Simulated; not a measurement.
# YbMn2Sb2, PBE: a self-consistent calculation at fixed positions

Program: an electronic-structure code (development build), plane waves with its own PAW datasets. The cell is strained, with displaced atoms. It was generated, and needn't be a real material.

## Input

Lengths are in Å, energies in eV and positions fractional. Keys for the starting density, mixing and convergence are left out.

```yaml
crystal:
  lattice:
    - [4.484889, -0.014531, 0.028905]
    - [-2.255029, 3.976923, 0.064784]
    - [0.047551, 0.150515, 7.525258]
  atoms:
    - { symbol: Yb, position: [0.984988, 0.98241, 0.027784], spin: 1, spin_axis: [0.00632, 0.02, 0.99978] }
    - { symbol: Mn, position: [0.27845, 0.634183, 0.607885], spin: -4.5, spin_axis: [0.00632, 0.02, 0.99978] }
    - { symbol: Mn, position: [0.706963, 0.404877, 0.38247], spin: 4.5, spin_axis: [0.00632, 0.02, 0.99978] }
    - { symbol: Sb, position: [0.344168, 0.68586, 0.201064] }
    - { symbol: Sb, position: [0.67787, 0.394454, 0.725739] }
kpoints:
  mp_grid: { grid: [5, 5, 3], shift: [0.5, 0.0, 0.5] }
magnetization:
  noncollinear: true
  spin_orbit: false
scf:
  occupations: { method: fermi_dirac }
hamiltonian:
  pseudopotentials: { kind: paw }
  xc: pbe
basis:
  ecutwfc: 420
```

## Result

- Free energy: -34561.8711 eV per cell, -6912.3742 eV per atom (its zero depends on the PAW datasets)
- Energy extrapolated to zero smearing: -34561.8058 eV per cell
- Valence electrons: 84
- k-points at the start of the run: 38
- Spin: spinor wavefunctions
- Total spin moment of the cell: about (0.0, 0.0, -0.1) μB

Electrons near each atom are the smooth valence density's integral over a sphere (radii in Å: Yb 1.40, Mn 1.40, Sb 1.40). The spheres may overlap, only waves up to 11 Å⁻¹ are summed, and the values aren't ionic charges. The spin moments are the program's own, under a smooth weight round each atom that overlaps its neighbours', so an atom can show some of a neighbour's spin and they needn't add up to the total.

| Atom | Electrons | Spin moment (x, y, z), μB |
|---|---|---|
| Yb 1 | 22.06 | 0.00, 0.00, 0.05 |
| Mn 2 | 14.05 | -0.02, -0.07, -3.69 |
| Mn 3 | 14.01 | 0.02, 0.07, 3.60 |
| Sb 4 | 13.32 | 0.00, 0.00, 0.01 |
| Sb 5 | 13.32 | 0.00, 0.00, -0.02 |

Long-wave Fourier components of the smooth valence density, as its integral over the cell times exp(-iG·r), in electrons:

| h k l | d, Å | Re | Im |
|---|---|---|---|
| 0 0 1 | 7.520 | 2.70 | -4.04 |
| 0 1 0 | 3.967 | -11.9 | 7.61 |
| 1 -1 0 | 3.916 | -0.47 | -3.71 |
| 1 0 0 | 3.893 | 2.70 | 2.29 |
| 0 0 2 | 3.760 | 2.28 | -15.4 |
| 0 1 1 | 3.568 | 36.3 | -1.76 |
| 1 0 1 | 3.502 | 17.8 | -2.99 |
| 1 -1 -1 | 3.485 | 19.2 | 6.61 |
| 1 -1 1 | 3.461 | 29.0 | 2.83 |
| 0 1 -1 | 3.452 | 24.3 | 9.37 |
| 1 0 -1 | 3.414 | 22.1 | -0.30 |
| 0 1 2 | 2.785 | 37.6 | -1.92 |
| 1 0 2 | 2.747 | 1.21 | -3.73 |
| 1 -1 -2 | 2.724 | 0.16 | 2.02 |

This state isn't known to be the ground state.
